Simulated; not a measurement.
# O6Sr2CuTe, r2SCAN: a self-consistent calculation at fixed positions

Program: an electronic-structure code (development build), plane waves with its own PAW datasets. The cell is a slab in vacuum. It was generated, and needn't be a real material.

## Input

Lengths are in Å, energies in eV and positions fractional. Keys for the starting density, mixing and convergence are left out.

```yaml
crystal:
  lattice:
    - [5.660885, 0.0, 0.0]
    - [-0.001371, -5.476287, 0.0]
    - [0.0, 0.0, 11.757381]
  atoms:
    - { symbol: O, position: [0.392368, 0.318381, 0.085954] }
    - { symbol: O, position: [0.925782, 0.382921, 0.080368] }
    - { symbol: O, position: [0.825062, 0.901183, 0.068021] }
    - { symbol: O, position: [0.317666, 0.83564, 0.088311] }
    - { symbol: O, position: [0.644974, 0.543954, 0.227782] }
    - { symbol: O, position: [0.105469, 0.109225, 0.275909] }
    - { symbol: Sr, position: [0.563205, 0.103506, 0.249613] }
    - { symbol: Sr, position: [0.127077, 0.620523, 0.267184] }
    - { symbol: Cu, position: [0.131963, 0.146948, 0.069566] }
    - { symbol: Te, position: [0.588114, 0.616113, 0.078571] }
kpoints:
  mp_grid: { grid: [3, 4, 1], shift: [0.0, 0.0, 0.0] }
magnetization:
  spin_polarized: true
scf:
  occupations: { method: methfessel_paxton, width: 0.1287 }
hamiltonian:
  pseudopotentials: { kind: paw }
  xc: r2scan
basis:
  ecutwfc: 500
```

## Result

- Free energy: -24144.8729 eV per cell, -2414.4873 eV per atom (its zero depends on the PAW datasets)
- Energy extrapolated to zero smearing: -24144.8716 eV per cell
- Valence electrons: 91
- k-points at the start of the run: 7
- Spin: collinear
- Total spin moment of the cell: about -1.0 μB

Electrons near each atom are the smooth valence density's integral over a sphere (radii in Å: O 0.95, Sr 1.40, Cu 1.40, Te 1.40). The spheres may overlap, only waves up to 11 Å⁻¹ are summed, and the values aren't ionic charges. The spin moments are the program's own, from other spheres that don't overlap.

| Atom | Electrons | Spin moment, μB |
|---|---|---|
| O 1 | 5.79 | -0.01 |
| O 2 | 5.59 | -0.33 |
| O 3 | 5.55 | 0.06 |
| O 4 | 5.71 | -0.01 |
| O 5 | 5.80 | -0.02 |
| O 6 | 5.50 | -0.24 |
| Sr 7 | 8.04 | 0.00 |
| Sr 8 | 7.95 | 0.00 |
| Cu 9 | 19.38 | -0.46 |
| Te 10 | 14.71 | 0.01 |

Long-wave Fourier components of the smooth valence density, as its integral over the cell times exp(-iG·r), in electrons:

| h k l | d, Å | Re | Im |
|---|---|---|---|
| 0 0 1 | 11.757 | 50.2 | -56.9 |
| 0 0 2 | 5.879 | 4.10 | -41.8 |
| 1 0 0 | 5.661 | 0.94 | -8.46 |
| 0 1 0 | 5.476 | 1.34 | -7.46 |
| 1 0 1 | 5.101 | -4.68 | -3.47 |
| 1 0 -1 | 5.101 | 4.88 | -5.03 |
| 0 1 1 | 4.964 | -2.82 | -4.76 |
| 0 1 -1 | 4.964 | 4.90 | -5.37 |
| 1 0 2 | 4.078 | 0.84 | 0.27 |
| 1 0 -2 | 4.078 | 6.04 | -5.38 |
| 0 1 2 | 4.007 | -0.80 | -1.75 |
| 0 1 -2 | 4.007 | 6.60 | -3.69 |
| 1 -1 0 | 3.937 | 23.4 | 0.03 |
| 1 1 0 | 3.936 | -0.69 | -23.8 |

This state isn't known to be the ground state.
